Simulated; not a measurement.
# Ge4Fe6Li, r2SCAN: a self-consistent calculation at fixed positions

Program: an electronic-structure code (development build), plane waves with its own PAW datasets. The cell is a slab in vacuum. It was generated, and needn't be a real material.

## Input

Lengths are in Å, energies in eV and positions fractional. Keys for the starting density, mixing and convergence are left out.

```yaml
crystal:
  lattice:
    - [5.106453, 0.0, 0.0]
    - [-2.662081, 6.832747, 0.0]
    - [0.0, 0.0, 11.492792]
  atoms:
    - { symbol: Ge, position: [0.941114, 0.591201, 0.285776] }
    - { symbol: Ge, position: [0.439311, 0.557896, 0.19119] }
    - { symbol: Ge, position: [0.740077, 0.217272, 0.294596] }
    - { symbol: Ge, position: [0.623428, 0.939025, 0.195981] }
    - { symbol: Fe, position: [0.124983, 0.88254, 0.250586] }
    - { symbol: Fe, position: [0.284968, 0.257223, 0.251771] }
    - { symbol: Li, position: [0.909195, 0.526275, 0.047582] }
    - { symbol: Fe, position: [0.516449, 0.215668, 0.067745] }
    - { symbol: Fe, position: [0.819911, 0.824451, 0.059761] }
    - { symbol: Fe, position: [0.337729, 0.83391, 0.050451] }
    - { symbol: Fe, position: [0.000375, 0.210418, 0.055708] }
kpoints:
  mp_grid: { grid: [4, 3, 1], shift: [0.0, 0.0, 0.0] }
magnetization:
  spin_polarized: false
scf:
  occupations: { method: fermi_dirac, width: 0.0417 }
  lower_state_search: "off"
hamiltonian:
  pseudopotentials: { kind: paw }
  xc: r2scan
basis:
  ecutwfc: 500
```

## Result

- Free energy: -44311.4441 eV per cell, -4028.3131 eV per atom (its zero depends on the PAW datasets)
- Energy extrapolated to zero smearing: -44311.3782 eV per cell
- Valence electrons: 155
- k-points at the start of the run: 7
- Spin: not polarised

Electrons near each atom are the smooth valence density's integral over a sphere (radii in Å: Ge 1.40, Fe 1.40, Li 1.40). The spheres may overlap, only waves up to 11 Å⁻¹ are summed, and the values aren't ionic charges.

| Atom | Electrons |
|---|---|
| Ge 1 | 13.13 |
| Ge 2 | 13.05 |
| Ge 3 | 13.03 |
| Ge 4 | 13.63 |
| Fe 5 | 15.83 |
| Fe 6 | 15.70 |
| Li 7 | 2.93 |
| Fe 8 | 15.40 |
| Fe 9 | 15.69 |
| Fe 10 | 15.65 |
| Fe 11 | 15.30 |

Long-wave Fourier components of the smooth valence density, as its integral over the cell times exp(-iG·r), in electrons:

| h k l | d, Å | Re | Im |
|---|---|---|---|
| 0 0 1 | 11.493 | 63.2 | -106 |
| 0 1 0 | 6.833 | 20.6 | -3.49 |
| 0 1 1 | 5.873 | 14.9 | -5.47 |
| 0 1 -1 | 5.873 | 21.3 | 12.2 |
| 0 0 2 | 5.746 | -24.6 | -43.9 |
| 1 -1 0 | 4.808 | -3.00 | -5.91 |
| 1 0 0 | 4.758 | -1.70 | -0.01 |
| 1 -1 1 | 4.436 | -3.69 | 8.25 |
| 1 -1 -1 | 4.436 | 10.7 | 7.37 |
| 0 1 2 | 4.398 | 15.5 | -11.9 |
| 0 1 -2 | 4.398 | 3.48 | 15.5 |
| 1 0 1 | 4.396 | -10.1 | 1.83 |
| 1 0 -1 | 4.396 | -5.65 | -1.71 |
| 0 0 3 | 3.831 | 20.5 | 4.62 |

This state isn't known to be the ground state.
